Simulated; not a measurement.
# CmO2, a composed functional +U: a self-consistent calculation at fixed positions

Program: an electronic-structure code (development build), plane waves with its own PAW datasets. The cell is a known structure type with other elements put in, then strained and with its atoms displaced. It was generated, and needn't be a real material.

## Input

Lengths are in Å, energies in eV and positions fractional. Keys for the starting density, mixing and convergence are left out.

```yaml
crystal:
  lattice:
    - [-0.069349, 2.829404, 2.832264]
    - [2.942376, -0.075673, 2.838588]
    - [2.828616, 2.721968, 0.038087]
  atoms:
    - { symbol: Cm, position: [0.002826, 0.977721, 0.992006] }
    - { symbol: O, position: [0.282315, 0.233337, 0.236337] }
    - { symbol: O, position: [0.742952, 0.754424, 0.703689] }
kpoints:
  mp_grid: { grid: [5, 5, 6], shift: [0.0, 0.0, 0.0] }
magnetization:
  spin_polarized: false
scf:
  occupations: { method: cold, width: 0.0266 }
hamiltonian:
  pseudopotentials: { kind: paw }
  xc:
    exchange: { pbe: { weight: 1.0, kappa: 0.609, mu: 0.1605 } }
    correlation: pbesol
  hubbard:
    projectors: all-electron-ortho-atomic
    sites: [{ species: Cm, l: f, u_eff: 6.74 }]
basis:
  ecutwfc: 420
```

## Result

- Free energy: -17195.1827 eV per cell, -5731.7276 eV per atom (its zero depends on the PAW datasets)
- Energy extrapolated to zero smearing: -17195.1827 eV per cell
- Valence electrons: 30
- k-points at the start of the run: 76
- Spin: not polarised

Electrons near each atom are the smooth valence density's integral over a sphere (radii in Å: Cm 1.40, O 0.95). The spheres may overlap, only waves up to 11 Å⁻¹ are summed, and the values aren't ionic charges.

| Atom | Electrons |
|---|---|
| Cm 1 | 15.12 |
| O 2 | 5.58 |
| O 3 | 5.60 |

Eigenvalues of the Hubbard occupation matrices (for one spin):

- Cm 1 5f: 0.04 0.04 0.05 0.25 1.00 1.00 1.00

Long-wave Fourier components of the smooth valence density, as the integral over the cell of the density times exp(-iG·r), in electrons:

| h k l | d, Å | Re | Im |
|---|---|---|---|
| 0 1 0 | 3.361 | 11.0 | 1.48 |
| 1 0 0 | 3.353 | 9.29 | -0.10 |
| 1 1 1 | 3.248 | 11.5 | 1.97 |
| 0 0 1 | 3.190 | 9.04 | 0.33 |
| 0 1 1 | 2.915 | 0.31 | -0.28 |
| 1 1 0 | 2.816 | 0.10 | 1.44 |
| 1 0 1 | 2.809 | 0.39 | -0.64 |
| 1 -1 0 | 2.091 | 11.9 | -1.65 |
| 1 2 1 | 2.042 | 11.3 | 2.85 |
| 1 0 -1 | 2.009 | 11.2 | -1.96 |
| 2 1 1 | 2.001 | 11.0 | 1.22 |
| 0 1 -1 | 1.977 | 11.0 | -0.40 |
| 1 1 2 | 1.961 | 10.3 | 2.99 |
| 0 2 1 | 1.784 | 3.85 | 1.32 |

This state isn't known to be the ground state. Spin polarisation was switched off, and a magnetic state may lie much lower.
